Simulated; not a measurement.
# CaTl, PBE: a self-consistent calculation at fixed positions

Program: an electronic-structure code (development build), plane waves with its own PAW datasets. The cell matches entry 9008809 of the Crystallography Open Database, at 1.010 times its volume per atom.

## Input

Lengths are in Å, energies in eV and positions fractional. Keys for the starting density, mixing and convergence are left out.

```yaml
crystal:
  lattice:
    - [3.859128, 0.0, 0.0]
    - [0.0, 3.859128, 0.0]
    - [0.0, 0.0, 3.859128]
  atoms:
    - { symbol: Ca, position: [0.0, 0.0, 0.0] }
    - { symbol: Tl, position: [0.5, 0.5, 0.5] }
kpoints:
  mp_grid: { grid: [5, 5, 5], shift: [0.0, 0.0, 0.0] }
magnetization:
  spin_polarized: false
scf:
  occupations: { method: fermi_dirac }
  lower_state_search: "off"
hamiltonian:
  pseudopotentials: { kind: paw }
  xc: pbe
basis:
  ecutwfc: 420
```

## Result

- Free energy: -13261.8567 eV per cell, -6630.9284 eV per atom (its zero depends on the PAW datasets)
- Energy extrapolated to zero smearing: -13261.8301 eV per cell
- Valence electrons: 23
- k-points at the start of the run: 10
- Spin: not polarised

Electrons near each atom are the smooth valence density's integral over a sphere (radii in Å: Ca 1.40, Tl 1.40). The spheres may overlap, only waves up to 11 Å⁻¹ are summed, and the values aren't ionic charges.

| Atom | Electrons |
|---|---|
| Ca 1 | 8.42 |
| Tl 2 | 11.35 |

Long-wave Fourier components of the smooth valence density, as its integral over the cell times exp(-iG·r), in electrons:

| h k l | d, Å | Re | Im |
|---|---|---|---|
| 0 0 1 | 3.859 | -2.02 | 0.00 |
| 0 1 0 | 3.859 | -2.02 | 0.00 |
| 1 0 0 | 3.859 | -2.02 | 0.00 |
| 0 1 1 | 2.729 | 11.3 | 0.00 |
| 0 1 -1 | 2.729 | 11.3 | 0.00 |
| 1 0 1 | 2.729 | 11.3 | 0.00 |
| 1 0 -1 | 2.729 | 11.3 | 0.00 |
| 1 1 0 | 2.729 | 11.3 | 0.00 |
| 1 -1 0 | 2.729 | 11.3 | 0.00 |
| 1 1 1 | 2.228 | -0.34 | 0.00 |
| 1 1 -1 | 2.228 | -0.34 | 0.00 |
| 1 -1 1 | 2.228 | -0.34 | 0.00 |
| 1 -1 -1 | 2.228 | -0.34 | 0.00 |
| 0 0 2 | 1.930 | 6.94 | 0.00 |

This state isn't known to be the ground state.
